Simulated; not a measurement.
# F6KVCs2, PBE with on-site exact exchange: a self-consistent calculation at fixed positions

Program: an electronic-structure code (development build), plane waves with its own PAW datasets. The cell is strained, with displaced atoms. It was generated, and needn't be a real material.

## Input

Lengths are in Å, energies in eV and positions fractional. Keys for the starting density, mixing and convergence are left out.

```yaml
crystal:
  lattice:
    - [-0.009284, 4.559223, 4.565543]
    - [4.623187, -0.089703, 4.645961]
    - [4.509162, 4.525617, 0.024322]
  atoms:
    - { symbol: F, position: [0.795796, 0.223297, 0.217707] }
    - { symbol: F, position: [0.212867, 0.793478, 0.202784] }
    - { symbol: F, position: [0.21501, 0.769879, 0.795549] }
    - { symbol: F, position: [0.787005, 0.228341, 0.762866] }
    - { symbol: F, position: [0.193311, 0.221205, 0.785794] }
    - { symbol: F, position: [0.789218, 0.786827, 0.215251] }
    - { symbol: K, position: [0.505577, 0.511018, 0.485139] }
    - { symbol: V, position: [0.009681, 0.998202, 0.990025] }
    - { symbol: Cs, position: [0.242435, 0.264464, 0.24293] }
    - { symbol: Cs, position: [0.740795, 0.753462, 0.755188] }
kpoints:
  mp_grid: { grid: [4, 4, 4], shift: [0.0, 0.0, 0.5] }
magnetization:
  spin_polarized: true
scf:
  occupations: { method: fermi_dirac }
hamiltonian:
  pseudopotentials: { kind: paw }
  xc: pbe
  hubbard:
    projectors: all-electron-ortho-atomic
    sites: [{ species: V, l: d, exx: { coeff: 0.13 } }]
basis:
  ecutwfc: 420
```

## Result

- Free energy: -20652.2301 eV per cell, -2065.2230 eV per atom (its zero depends on the PAW datasets)
- Energy extrapolated to zero smearing: -20652.2298 eV per cell
- Valence electrons: 82
- k-points at the start of the run: 32
- Spin: collinear
- Total spin moment of the cell: about 2.0 μB

Electrons near each atom are the smooth valence density's integral over a sphere (radii in Å: F 0.96, K 1.40, V 1.40, Cs 1.40). The spheres may overlap, only waves up to 11 Å⁻¹ are summed, and the values aren't ionic charges. The spin moments are the program's own, from other spheres that don't overlap.

| Atom | Electrons | Spin moment, μB |
|---|---|---|
| F 1 | 6.70 | 0.01 |
| F 2 | 6.73 | 0.01 |
| F 3 | 6.72 | 0.01 |
| F 4 | 6.70 | 0.01 |
| F 5 | 6.73 | 0.01 |
| F 6 | 6.71 | 0.01 |
| K 7 | 7.88 | 0.00 |
| V 8 | 12.76 | 1.47 |
| Cs 9 | 6.69 | 0.00 |
| Cs 10 | 6.69 | 0.00 |

Eigenvalues of the Hubbard occupation matrices (spin up; spin down):

- V 8 3d: 0.12 0.20 0.21 0.99 0.99; 0.07 0.08 0.10 0.17 0.18

Long-wave Fourier components of the smooth valence density, as its integral over the cell times exp(-iG·r), in electrons:

| h k l | d, Å | Re | Im |
|---|---|---|---|
| 0 1 0 | 5.402 | 10.5 | 0.39 |
| 1 0 0 | 5.278 | 13.8 | -0.22 |
| 1 1 1 | 5.263 | 11.9 | 0.35 |
| 0 0 1 | 5.226 | 12.6 | 0.11 |
| 1 1 0 | 4.592 | 20.5 | -2.54 |
| 1 0 1 | 4.586 | 20.1 | -1.81 |
| 0 1 1 | 4.569 | 19.9 | 1.83 |
| 1 -1 0 | 3.281 | 11.5 | 1.13 |
| 1 2 1 | 3.276 | 11.4 | -0.59 |
| 0 1 -1 | 3.264 | 11.5 | 1.07 |
| 2 1 1 | 3.226 | 12.3 | -2.48 |
| 1 0 -1 | 3.203 | 11.9 | -3.30 |
| 1 1 2 | 3.194 | 10.9 | 0.87 |
| 1 2 0 | 2.801 | -1.17 | 0.20 |

This state isn't known to be the ground state.
